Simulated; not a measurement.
# F6CoSn, r2SCAN: a self-consistent calculation at fixed positions

Program: an electronic-structure code (development build), plane waves with its own PAW datasets. The cell is a known structure type with other elements put in, then strained and with its atoms displaced. It was generated, and needn't be a real material.

## Input

Lengths are in Å, energies in eV and positions fractional. Keys for the starting density, mixing and convergence are left out.

```yaml
crystal:
  lattice:
    - [5.379412, -0.03971, -0.057389]
    - [-2.724096, 4.47089, 0.01487]
    - [-2.752217, 1.489334, 4.713659]
  atoms:
    - { symbol: F, position: [0.466711, 0.029178, 0.286407] }
    - { symbol: F, position: [0.976718, 0.196326, 0.241126] }
    - { symbol: F, position: [0.80754, 0.565397, 0.258748] }
    - { symbol: F, position: [0.588449, 0.020317, 0.720502] }
    - { symbol: F, position: [0.982895, 0.7966, 0.774509] }
    - { symbol: F, position: [0.149515, 0.420764, 0.719224] }
    - { symbol: Co, position: [0.495782, 0.511809, 0.507294] }
    - { symbol: Sn, position: [0.961785, 0.980973, 0.944173] }
kpoints:
  mp_grid: { grid: [4, 4, 4], shift: [0.0, 0.0, 0.0] }
magnetization:
  spin_polarized: false
scf:
  occupations: { method: methfessel_paxton, width: 0.2612 }
  lower_state_search: "off"
hamiltonian:
  pseudopotentials: { kind: paw }
  xc: r2scan
basis:
  ecutwfc: 500
```

## Result

- Free energy: -16023.0725 eV per cell, -2002.8841 eV per atom (its zero depends on the PAW datasets)
- Energy extrapolated to zero smearing: -16023.0461 eV per cell
- Valence electrons: 73
- k-points at the start of the run: 36
- Spin: not polarised

Electrons near each atom are the smooth valence density's integral over a sphere (radii in Å: F 0.96, Co 1.39, Sn 1.40). The spheres may overlap, only waves up to 11 Å⁻¹ are summed, and the values aren't ionic charges.

| Atom | Electrons |
|---|---|
| F 1 | 6.61 |
| F 2 | 6.61 |
| F 3 | 6.66 |
| F 4 | 6.79 |
| F 5 | 6.86 |
| F 6 | 6.70 |
| Co 7 | 15.40 |
| Sn 8 | 13.12 |

Long-wave Fourier components of the smooth valence density, as the integral over the cell of the density times exp(-iG·r), in electrons:

| h k l | d, Å | Re | Im |
|---|---|---|---|
| 0 0 1 | 4.689 | -7.48 | 3.96 |
| 1 -1 -1 | 4.422 | 4.27 | -5.83 |
| 1 0 0 | 4.321 | 2.59 | 6.39 |
| 0 1 0 | 4.251 | 0.90 | -0.15 |
| 1 0 -1 | 3.872 | 19.3 | -1.57 |
| 1 -1 0 | 3.843 | 14.7 | 3.10 |
| 0 1 1 | 3.750 | 14.4 | 4.05 |
| 1 -1 -2 | 2.822 | 18.2 | -2.67 |
| 0 1 -1 | 2.768 | 24.1 | -1.04 |
| 1 0 1 | 2.759 | 25.9 | 6.17 |
| 2 -1 -1 | 2.689 | 5.28 | 1.55 |
| 1 -2 -1 | 2.615 | 8.77 | 0.39 |
| 1 1 0 | 2.581 | 4.46 | 4.03 |
| 1 0 -2 | 2.420 | -9.95 | -7.27 |

This state isn't known to be the ground state. Spin polarisation was switched off, and a magnetic state may lie much lower.
